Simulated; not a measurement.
# Ag2K2F8, r2SCAN: a self-consistent calculation at fixed positions

Program: an electronic-structure code (development build), plane waves with its own PAW datasets. The cell is strained, with displaced atoms. It was generated, and needn't be a real material.

## Input

Lengths are in Å, energies in eV and positions fractional. Keys for the starting density, mixing and convergence are left out.

```yaml
crystal:
  lattice:
    - [0.106787, 5.983794, -0.078828]
    - [6.032465, 0.106787, -0.050198]
    - [3.117059, 3.119777, -5.85914]
  atoms:
    - { symbol: Ag, position: [0.449461, 0.970526, 0.060084] }
    - { symbol: Ag, position: [0.991981, 0.475148, 0.996972] }
    - { symbol: K, position: [0.23628, 0.226167, 0.506863] }
    - { symbol: K, position: [0.743629, 0.7117, 0.497604] }
    - { symbol: F, position: [0.7635, 0.288126, 0.767144] }
    - { symbol: F, position: [0.245232, 0.474364, 0.761756] }
    - { symbol: F, position: [0.403074, 0.980113, 0.776159] }
    - { symbol: F, position: [0.969954, 0.748334, 0.762279] }
    - { symbol: F, position: [0.767773, 0.542952, 0.207595] }
    - { symbol: F, position: [0.208377, 0.727497, 0.224418] }
    - { symbol: F, position: [0.066824, 0.235664, 0.213012] }
    - { symbol: F, position: [0.534567, 0.039609, 0.26157] }
kpoints:
  mp_grid: { grid: [4, 4, 3], shift: [0.0, 0.0, 0.0] }
magnetization:
  spin_polarized: false
scf:
  occupations: { method: fermi_dirac }
  lower_state_search: "off"
hamiltonian:
  pseudopotentials: { kind: paw }
  xc: r2scan
basis:
  ecutwfc: 500
```

## Result

- Free energy: -24766.9088 eV per cell, -2063.9091 eV per atom (its zero depends on the PAW datasets)
- Energy extrapolated to zero smearing: -24766.9043 eV per cell
- Valence electrons: 112
- k-points at the start of the run: 26
- Spin: not polarised

Electrons near each atom are the smooth valence density's integral over a sphere (radii in Å: Ag 1.40, K 1.40, F 0.96). The spheres may overlap, only waves up to 11 Å⁻¹ are summed, and the values aren't ionic charges.

| Atom | Electrons |
|---|---|
| Ag 1 | 18.75 |
| Ag 2 | 19.79 |
| K 3 | 7.84 |
| K 4 | 7.84 |
| F 5 | 6.64 |
| F 6 | 6.85 |
| F 7 | 6.61 |
| F 8 | 6.75 |
| F 9 | 6.84 |
| F 10 | 6.90 |
| F 11 | 6.76 |
| F 12 | 6.68 |

Long-wave Fourier components of the smooth valence density, as the integral over the cell of the density times exp(-iG·r), in electrons:

| h k l | d, Å | Re | Im |
|---|---|---|---|
| 0 0 1 | 5.793 | 23.8 | -5.00 |
| 0 1 1 | 5.383 | -0.62 | -7.27 |
| 1 0 1 | 5.370 | 3.49 | 1.82 |
| 0 1 0 | 5.314 | -2.58 | 0.26 |
| 1 0 0 | 5.259 | 4.94 | -7.70 |
| 1 1 1 | 4.322 | -29.4 | -1.68 |
| 1 -1 0 | 4.173 | -35.0 | -7.59 |
| 1 1 2 | 3.515 | -38.0 | -4.50 |
| 1 1 0 | 3.416 | -40.8 | -12.5 |
| 1 -1 1 | 3.397 | -36.3 | 3.79 |
| 1 -1 -1 | 3.375 | -38.9 | -3.30 |
| 1 0 2 | 3.283 | -1.58 | 5.54 |
| 0 1 2 | 3.276 | -1.37 | -5.58 |
| 0 1 -1 | 3.229 | -3.32 | 6.56 |

This state isn't known to be the ground state.
